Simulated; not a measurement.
# YGe2Pt2, PBE: a self-consistent calculation at fixed positions

Program: an electronic-structure code (development build), plane waves with its own PAW datasets. The cell is a known structure type with other elements put in, at an estimated volume. It was generated, and needn't be a real material.

## Input

Lengths are in Å, energies in eV and positions fractional. Keys for the starting density, mixing and convergence are left out.

```yaml
crystal:
  lattice:
    - [0.0, 4.177335, 0.0]
    - [4.177335, 0.0, 0.0]
    - [2.088667, 2.088667, -4.926475]
  atoms:
    - { symbol: "Y", position: [0.0, 0.0, 0.0] }
    - { symbol: Ge, position: [0.375, 0.375, 0.25] }
    - { symbol: Ge, position: [0.625, 0.625, 0.75] }
    - { symbol: Pt, position: [0.75, 0.25, 0.5] }
    - { symbol: Pt, position: [0.25, 0.75, 0.5] }
kpoints:
  mp_grid: { grid: [5, 5, 4], shift: [0.5, 0.5, 0.5] }
magnetization:
  spin_polarized: false
scf:
  occupations: { method: fermi_dirac, width: 0.046 }
  lower_state_search: "off"
hamiltonian:
  pseudopotentials: { kind: paw }
  xc: pbe
basis:
  ecutwfc: 420
```

## Result

- Free energy: -37488.1940 eV per cell, -7497.6388 eV per atom (its zero depends on the PAW datasets)
- Energy extrapolated to zero smearing: -37488.1832 eV per cell
- Valence electrons: 75
- k-points at the start of the run: 30
- Spin: not polarised

Electrons near each atom are the smooth valence density's integral over a sphere (radii in Å: Y 1.40, Ge 1.40, Pt 1.40). The spheres may overlap, only waves up to 11 Å⁻¹ are summed, and the values aren't ionic charges.

| Atom | Electrons |
|---|---|
| Y 1 | 8.83 |
| Ge 2 | 13.63 |
| Ge 3 | 13.63 |
| Pt 4 | 17.40 |
| Pt 5 | 17.40 |

Long-wave Fourier components of the smooth valence density, as the integral over the cell of the density times exp(-iG·r), in electrons:

| h k l | d, Å | Re | Im |
|---|---|---|---|
| 0 0 1 | 4.926 | -21.6 | 0.00 |
| 0 1 0 | 3.846 | -8.78 | 0.00 |
| 0 1 1 | 3.846 | -8.78 | 0.00 |
| 1 0 0 | 3.846 | -8.78 | 0.00 |
| 1 0 1 | 3.846 | -8.78 | 0.00 |
| 1 1 1 | 2.954 | 2.77 | 0.00 |
| 1 -1 0 | 2.954 | 2.78 | 0.00 |
| 0 1 2 | 2.582 | 16.7 | 0.00 |
| 0 1 -1 | 2.582 | 16.7 | 0.00 |
| 1 0 2 | 2.582 | 16.7 | 0.00 |
| 1 0 -1 | 2.582 | 16.7 | 0.00 |
| 1 1 0 | 2.533 | 22.3 | 0.00 |
| 1 1 2 | 2.533 | 22.3 | 0.00 |
| 1 -1 1 | 2.533 | 22.3 | 0.00 |

This state isn't known to be the ground state.
